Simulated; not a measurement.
# B2O6Li2Cd2, a composed functional: a self-consistent calculation at fixed positions

Program: an electronic-structure code (development build), plane waves with its own PAW datasets. The cell is strained, with displaced atoms. It was generated, and needn't be a real material.

## Input

Lengths are in Å, energies in eV and positions fractional. Keys for the starting density, mixing and convergence are left out.

```yaml
crystal:
  lattice:
    - [1.950015, 4.044835, 2.604619]
    - [6.065709, 0.009698, -0.063962]
    - [0.022401, 0.164343, -5.303329]
  atoms:
    - { symbol: B, position: [0.225262, 0.710491, 0.946357] }
    - { symbol: B, position: [0.806783, 0.276481, 0.089457] }
    - { symbol: O, position: [0.362788, 0.820772, 0.832124] }
    - { symbol: O, position: [0.623065, 0.128173, 0.140226] }
    - { symbol: O, position: [0.269027, 0.696457, 0.235219] }
    - { symbol: O, position: [0.694626, 0.297587, 0.818261] }
    - { symbol: Li, position: [0.454212, 0.337396, 0.379365] }
    - { symbol: Li, position: [0.531507, 0.663683, 0.559145] }
    - { symbol: Cd, position: [0.186005, 0.223419, 0.775209] }
    - { symbol: Cd, position: [0.87477, 0.76262, 0.314472] }
    - { symbol: O, position: [0.998068, 0.331749, 0.282952] }
    - { symbol: O, position: [0.965759, 0.693561, 0.735323] }
kpoints:
  mp_grid: { grid: [5, 4, 4], shift: [0.0, 0.0, 0.5] }
magnetization:
  spin_polarized: false
scf:
  occupations: { method: fermi_dirac }
  lower_state_search: "off"
hamiltonian:
  pseudopotentials: { kind: paw }
  xc:
    exchange: { pbe: { weight: 1.0, kappa: 0.988, mu: 0.1091 } }
    correlation: { pbe: { weight: 1.0, beta: 0.0494 } }
basis:
  ecutwfc: 420
```

## Result

- Free energy: -20412.7090 eV per cell, -1701.0591 eV per atom (its zero depends on the PAW datasets)
- Energy extrapolated to zero smearing: -20412.7090 eV per cell
- Valence electrons: 88
- k-points at the start of the run: 40
- Spin: not polarised

Electrons near each atom are the smooth valence density's integral over a sphere (radii in Å: B 1.15, O 0.95, Li 1.40, Cd 1.40). The spheres may overlap, only waves up to 11 Å⁻¹ are summed, and the values aren't ionic charges.

| Atom | Electrons |
|---|---|
| B 1 | 5.11 |
| B 2 | 6.11 |
| O 3 | 5.76 |
| O 4 | 5.78 |
| O 5 | 5.88 |
| O 6 | 5.94 |
| Li 7 | 3.28 |
| Li 8 | 4.55 |
| Cd 9 | 18.80 |
| Cd 10 | 18.96 |
| O 11 | 5.99 |
| O 12 | 5.90 |

Long-wave Fourier components of the smooth valence density, as its integral over the cell times exp(-iG·r), in electrons:

| h k l | d, Å | Re | Im |
|---|---|---|---|
| 0 1 0 | 5.474 | -1.05 | 1.55 |
| 0 0 1 | 4.537 | 3.01 | 0.22 |
| 1 0 -1 | 4.385 | -27.3 | -0.22 |
| 1 1 0 | 4.300 | -12.2 | 5.08 |
| 1 0 0 | 4.121 | 14.8 | -2.97 |
| 0 1 1 | 3.982 | 23.8 | -8.07 |
| 1 1 -1 | 3.889 | -12.9 | -1.12 |
| 0 1 -1 | 3.149 | -13.2 | -10.7 |
| 1 -1 -1 | 3.091 | -12.2 | -2.39 |
| 1 2 0 | 2.936 | -19.3 | 4.83 |
| 1 -1 0 | 2.769 | 4.09 | -5.06 |
| 0 2 0 | 2.737 | -43.0 | -2.61 |
| 1 1 1 | 2.680 | 22.4 | -5.46 |
| 1 0 -2 | 2.651 | -17.3 | -1.30 |

This state isn't known to be the ground state.
